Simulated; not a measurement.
# NbKO3, PBE0: a self-consistent calculation at fixed positions

Program: an electronic-structure code (development build), plane waves with its own PAW datasets. The cell matches entry 2310011 of the Crystallography Open Database, at 0.970 times its volume per atom.

## Input

Lengths are in Å, energies in eV and positions fractional. Keys for the starting density, mixing and convergence are left out.

```yaml
crystal:
  lattice:
    - [-2.819999, 0.0, 2.831384]
    - [0.0, -3.931268, 0.0]
    - [2.819999, 0.0, 2.831384]
  atoms:
    - { symbol: Nb, position: [0.0, 0.0, 0.0], spin: 1.0 }
    - { symbol: K, position: [0.517, 0.5, 0.517], spin: 0.0 }
    - { symbol: O, position: [0.021, 0.5, 0.021], spin: 0.0 }
    - { symbol: O, position: [0.031, 0.0, 0.539], spin: 0.0 }
    - { symbol: O, position: [0.539, 0.0, 0.031], spin: 0.0 }
kpoints:
  mp_grid: { grid: [3, 3, 3], shift: [0, 0, 0] }
magnetization:
  spin_polarized: true
scf:
  occupations: { method: methfessel_paxton, width: 0.0317 }
hamiltonian:
  pseudopotentials: { kind: paw }
  xc: pbe0
basis:
  ecutwfc: 420
```

## Result

The hybrid ran on the mesh above. Its free energy and density were then corrected to a 5×5×5 mesh, by adding the change that a PBE run showed between the two meshes.

- Free energy: -7800.0271 eV per cell, -1560.0054 eV per atom (its zero depends on the PAW datasets)
- Valence electrons: 40
- k-points at the start of the run: 8
- Spin: collinear, with every site's spin moment under 0.01 μB

Electrons near each atom are the smooth valence density's integral over a sphere (radii in Å: Nb 1.40, K 1.40, O 0.95). The spheres may overlap, only waves up to 11 Å⁻¹ are summed, and the values aren't ionic charges.

| Atom | Electrons |
|---|---|
| Nb 1 | 12.20 |
| K 2 | 7.94 |
| O 3 | 5.83 |
| O 4 | 5.83 |
| O 5 | 5.83 |

Long-wave Fourier components of the smooth valence density, as its integral over the cell times exp(-iG·r), in electrons:

| h k l | d, Å | Re | Im |
|---|---|---|---|
| 0 0 1 | 3.996 | 7.40 | 0.28 |
| 1 0 0 | 3.996 | 7.40 | 0.28 |
| 0 1 0 | 3.931 | 7.25 | 0.00 |
| 1 0 1 | 2.831 | 7.17 | 1.65 |
| 1 0 -1 | 2.820 | 6.54 | 0.00 |
| 0 1 1 | 2.803 | 6.52 | 0.32 |
| 0 1 -1 | 2.803 | 6.52 | -0.32 |
| 1 1 0 | 2.803 | 6.52 | 0.32 |
| 1 -1 0 | 2.803 | 6.52 | 0.32 |
| 1 1 1 | 2.297 | -8.99 | 4.89 |
| 1 -1 1 | 2.297 | -8.99 | 4.89 |
| 1 1 -1 | 2.291 | -9.86 | 0.00 |
| 1 -1 -1 | 2.291 | -9.86 | 0.00 |
| 0 0 2 | 1.998 | 15.1 | -4.07 |

This state isn't known to be the ground state.
